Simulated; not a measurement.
# O4Ag4Rb4, PBE: a self-consistent calculation at fixed positions

Program: an electronic-structure code (development build), plane waves with its own PAW datasets. The cell is strained, with displaced atoms. It was generated, and needn't be a real material.

## Input

Lengths are in Å, energies in eV and positions fractional. Keys for the starting density, mixing and convergence are left out.

```yaml
crystal:
  lattice:
    - [0.006711, 0.005521, 5.808927]
    - [5.047169, -5.062624, 2.905499]
    - [5.037619, 5.059784, -2.893813]
  atoms:
    - { symbol: O, position: [0.236718, 0.776613, 0.77048] }
    - { symbol: O, position: [0.960246, 0.801489, 0.221617] }
    - { symbol: O, position: [0.263854, 0.205238, 0.182087] }
    - { symbol: O, position: [0.529558, 0.222316, 0.780048] }
    - { symbol: Ag, position: [0.121471, 0.492894, 0.203832] }
    - { symbol: Ag, position: [0.397762, 0.222812, 0.502121] }
    - { symbol: Ag, position: [0.393692, 0.520487, 0.805594] }
    - { symbol: Ag, position: [0.08606, 0.774335, 0.479405] }
    - { symbol: Rb, position: [0.743138, 0.206956, 0.210052] }
    - { symbol: Rb, position: [0.077012, 0.179613, 0.811811] }
    - { symbol: Rb, position: [0.742591, 0.816011, 0.808929] }
    - { symbol: Rb, position: [0.425694, 0.820297, 0.157984] }
kpoints:
  mp_grid: { grid: [4, 3, 3], shift: [0.0, 0.0, 0.5] }
magnetization:
  spin_polarized: false
scf:
  occupations: { method: methfessel_paxton, width: 0.0136 }
  lower_state_search: "off"
hamiltonian:
  pseudopotentials: { kind: paw }
  xc: pbe
basis:
  ecutwfc: 420
```

## Result

- Free energy: -45699.5974 eV per cell, -3808.2998 eV per atom (its zero depends on the PAW datasets)
- Energy extrapolated to zero smearing: -45699.5974 eV per cell
- Valence electrons: 136
- k-points at the start of the run: 19
- Spin: not polarised

Electrons near each atom are the smooth valence density's integral over a sphere (radii in Å: O 0.95, Ag 1.40, Rb 1.40). The spheres may overlap, only waves up to 11 Å⁻¹ are summed, and the values aren't ionic charges.

| Atom | Electrons |
|---|---|
| O 1 | 5.68 |
| O 2 | 5.63 |
| O 3 | 5.55 |
| O 4 | 5.58 |
| Ag 5 | 18.11 |
| Ag 6 | 18.14 |
| Ag 7 | 18.42 |
| Ag 8 | 18.46 |
| Rb 9 | 7.48 |
| Rb 10 | 7.49 |
| Rb 11 | 7.48 |
| Rb 12 | 7.49 |

Long-wave Fourier components of the smooth valence density, as the integral over the cell of the density times exp(-iG·r), in electrons:

| h k l | d, Å | Re | Im |
|---|---|---|---|
| 0 1 0 | 7.148 | -12.1 | 1.04 |
| 0 0 1 | 7.144 | -6.84 | -1.51 |
| 0 1 -1 | 5.064 | -8.82 | 0.71 |
| 1 0 0 | 5.043 | -0.83 | -41.1 |
| 0 1 1 | 5.042 | -11.5 | 0.41 |
| 1 1 0 | 5.039 | 0.86 | 43.6 |
| 1 1 -1 | 5.035 | -3.03 | -42.2 |
| 1 0 -1 | 5.029 | -2.31 | 34.8 |
| 1 0 1 | 3.574 | -3.49 | -14.1 |
| 0 2 0 | 3.574 | -30.9 | -1.42 |
| 0 0 2 | 3.572 | -26.1 | 2.07 |
| 1 -1 0 | 3.572 | 1.64 | -7.57 |
| 1 2 -1 | 3.569 | 1.88 | -4.89 |
| 1 1 1 | 3.569 | 3.77 | 2.27 |

This state isn't known to be the ground state.
